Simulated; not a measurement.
# S6Tl4Sn2, r2SCAN: a self-consistent calculation at fixed positions

Program: an electronic-structure code (development build), plane waves with its own PAW datasets. The cell is strained, with displaced atoms. It was generated, and needn't be a real material.

## Input

Lengths are in Å, energies in eV and positions fractional. Keys for the starting density, mixing and convergence are left out.

```yaml
crystal:
  lattice:
    - [-0.004918, 3.693583, -0.016784]
    - [11.525657, -1.861566, 0.032919]
    - [0.504565, 0.031565, -7.205308]
  atoms:
    - { symbol: S, position: [0.074839, 0.171282, 0.962909] }
    - { symbol: S, position: [0.911964, 0.828458, 0.012621] }
    - { symbol: Tl, position: [0.497293, 0.014011, 0.748251] }
    - { symbol: Tl, position: [0.513597, 0.981941, 0.25259] }
    - { symbol: Tl, position: [0.305877, 0.670788, 0.78417] }
    - { symbol: Tl, position: [0.667086, 0.327495, 0.207889] }
    - { symbol: Sn, position: [0.131503, 0.300555, 0.716004] }
    - { symbol: Sn, position: [0.840967, 0.713643, 0.279974] }
    - { symbol: S, position: [0.084218, 0.179775, 0.479302] }
    - { symbol: S, position: [0.929254, 0.815334, 0.524587] }
    - { symbol: S, position: [0.723628, 0.429047, 0.708705] }
    - { symbol: S, position: [0.295085, 0.575662, 0.273256] }
kpoints:
  mp_grid: { grid: [5, 2, 3], shift: [0.0, 0.5, 0.5] }
magnetization:
  spin_polarized: false
scf:
  occupations: { method: fermi_dirac }
  lower_state_search: "off"
hamiltonian:
  pseudopotentials: { kind: paw }
  xc: r2scan
basis:
  ecutwfc: 500
```

## Result

- Free energy: -63351.4754 eV per cell, -5279.2896 eV per atom (its zero depends on the PAW datasets)
- Energy extrapolated to zero smearing: -63351.4754 eV per cell
- Valence electrons: 116
- k-points at the start of the run: 15
- Spin: not polarised

Electrons near each atom are the smooth valence density's integral over a sphere (radii in Å: S 1.32, Tl 1.40, Sn 1.40). The spheres may overlap, only waves up to 11 Å⁻¹ are summed, and the values aren't ionic charges.

| Atom | Electrons |
|---|---|
| S 1 | 5.43 |
| S 2 | 5.41 |
| Tl 3 | 11.18 |
| Tl 4 | 11.17 |
| Tl 5 | 11.17 |
| Tl 6 | 11.16 |
| Sn 7 | 12.65 |
| Sn 8 | 12.64 |
| S 9 | 5.39 |
| S 10 | 5.47 |
| S 11 | 5.44 |
| S 12 | 5.36 |

Long-wave Fourier components of the smooth valence density, as the integral over the cell of the density times exp(-iG·r), in electrons:

| h k l | d, Å | Re | Im |
|---|---|---|---|
| 0 1 0 | 11.497 | 5.62 | 0.79 |
| 0 0 1 | 7.206 | -2.00 | 0.87 |
| 0 1 1 | 6.301 | 11.3 | -0.61 |
| 0 1 -1 | 5.928 | -9.29 | 0.67 |
| 0 2 0 | 5.748 | -16.7 | 1.72 |
| 0 2 1 | 4.650 | 2.95 | 0.73 |
| 0 2 -1 | 4.352 | -1.55 | -1.07 |
| 0 3 0 | 3.832 | 31.5 | -1.19 |
| 1 -1 0 | 3.649 | -5.40 | 1.44 |
| 1 0 0 | 3.645 | -1.44 | 1.04 |
| 0 0 2 | 3.603 | -40.6 | -0.92 |
| 0 1 2 | 3.507 | -4.64 | 1.08 |
| 0 3 1 | 3.483 | 1.66 | 1.97 |
| 0 1 -2 | 3.374 | 16.6 | -2.51 |

This state isn't known to be the ground state.
